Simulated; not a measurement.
# V2O8Cs4Na2, PBE: a self-consistent calculation at fixed positions

Program: an electronic-structure code (development build), plane waves with its own PAW datasets. The cell is disordered. It was generated, and needn't be a real material.

## Input

Lengths are in Å, energies in eV and positions fractional. Keys for the starting density, mixing and convergence are left out.

```yaml
crystal:
  lattice:
    - [6.611684, 0.740236, 0.62451]
    - [-0.278041, 8.375443, 0.531084]
    - [0.811648, -0.742692, 6.337596]
  atoms:
    - { symbol: V, position: [0.656202, 0.870571, 0.79306] }
    - { symbol: V, position: [0.058783, 0.270501, 0.441531] }
    - { symbol: O, position: [0.889518, 0.821576, 0.262879] }
    - { symbol: O, position: [0.937973, 0.663026, 0.707637] }
    - { symbol: Cs, position: [0.536509, 0.154996, 0.201484] }
    - { symbol: Cs, position: [0.599818, 0.449018, 0.657091] }
    - { symbol: O, position: [0.482711, 0.485895, 0.161932] }
    - { symbol: O, position: [0.636982, 0.877899, 0.392305] }
    - { symbol: Na, position: [0.331826, 0.77833, 0.547719] }
    - { symbol: Na, position: [0.3474, 0.738027, 0.090412] }
    - { symbol: O, position: [0.007641, 0.84299, 0.478509] }
    - { symbol: O, position: [0.141049, 0.533929, 0.469207] }
    - { symbol: O, position: [0.304095, 0.350406, 0.982204] }
    - { symbol: O, position: [0.920851, 0.049203, 0.56926] }
    - { symbol: Cs, position: [0.90791, 0.506386, 0.09368] }
    - { symbol: Cs, position: [0.098167, 0.061903, 0.928167] }
kpoints:
  mp_grid: { grid: [3, 2, 3], shift: [0.0, 0.0, 0.0] }
magnetization:
  spin_polarized: false
scf:
  occupations: { method: fermi_dirac }
  lower_state_search: "off"
hamiltonian:
  pseudopotentials: { kind: paw }
  xc: pbe
basis:
  ecutwfc: 420
```

## Result

- Free energy: -35996.2155 eV per cell, -2249.7635 eV per atom (its zero depends on the PAW datasets)
- Energy extrapolated to zero smearing: -35995.7614 eV per cell
- Valence electrons: 128
- k-points at the start of the run: 10
- Spin: not polarised

Electrons near each atom are the smooth valence density's integral over a sphere (radii in Å: V 1.40, O 0.95, Cs 1.40, Na 1.40). The spheres may overlap, only waves up to 11 Å⁻¹ are summed, and the values aren't ionic charges.

| Atom | Electrons |
|---|---|
| V 1 | 11.53 |
| V 2 | 11.61 |
| O 3 | 5.33 |
| O 4 | 5.33 |
| Cs 5 | 6.73 |
| Cs 6 | 6.71 |
| O 7 | 5.36 |
| O 8 | 5.39 |
| Na 9 | 8.34 |
| Na 10 | 8.32 |
| O 11 | 5.31 |
| O 12 | 5.32 |
| O 13 | 5.37 |
| O 14 | 5.40 |
| Cs 15 | 6.73 |
| Cs 16 | 6.72 |

Long-wave Fourier components of the smooth valence density, as its integral over the cell times exp(-iG·r), in electrons:

| h k l | d, Å | Re | Im |
|---|---|---|---|
| 0 1 0 | 8.343 | 1.26 | 15.6 |
| 1 0 0 | 6.510 | 7.15 | -0.99 |
| 0 0 1 | 6.279 | -12.4 | -4.05 |
| 1 1 0 | 5.394 | -4.47 | 3.89 |
| 0 1 -1 | 5.211 | 1.74 | -10.2 |
| 1 0 1 | 5.084 | -26.1 | -1.44 |
| 1 -1 0 | 4.906 | 8.91 | 17.4 |
| 0 1 1 | 4.843 | -12.7 | 1.51 |
| 1 1 1 | 4.370 | 1.56 | -2.35 |
| 1 -1 1 | 4.314 | 3.57 | -5.29 |
| 0 2 0 | 4.172 | -8.67 | 18.5 |
| 1 0 -1 | 4.109 | -11.2 | -3.10 |
| 1 1 -1 | 3.860 | -6.47 | 3.17 |
| 1 2 0 | 3.679 | -7.78 | 2.62 |

This state isn't known to be the ground state.
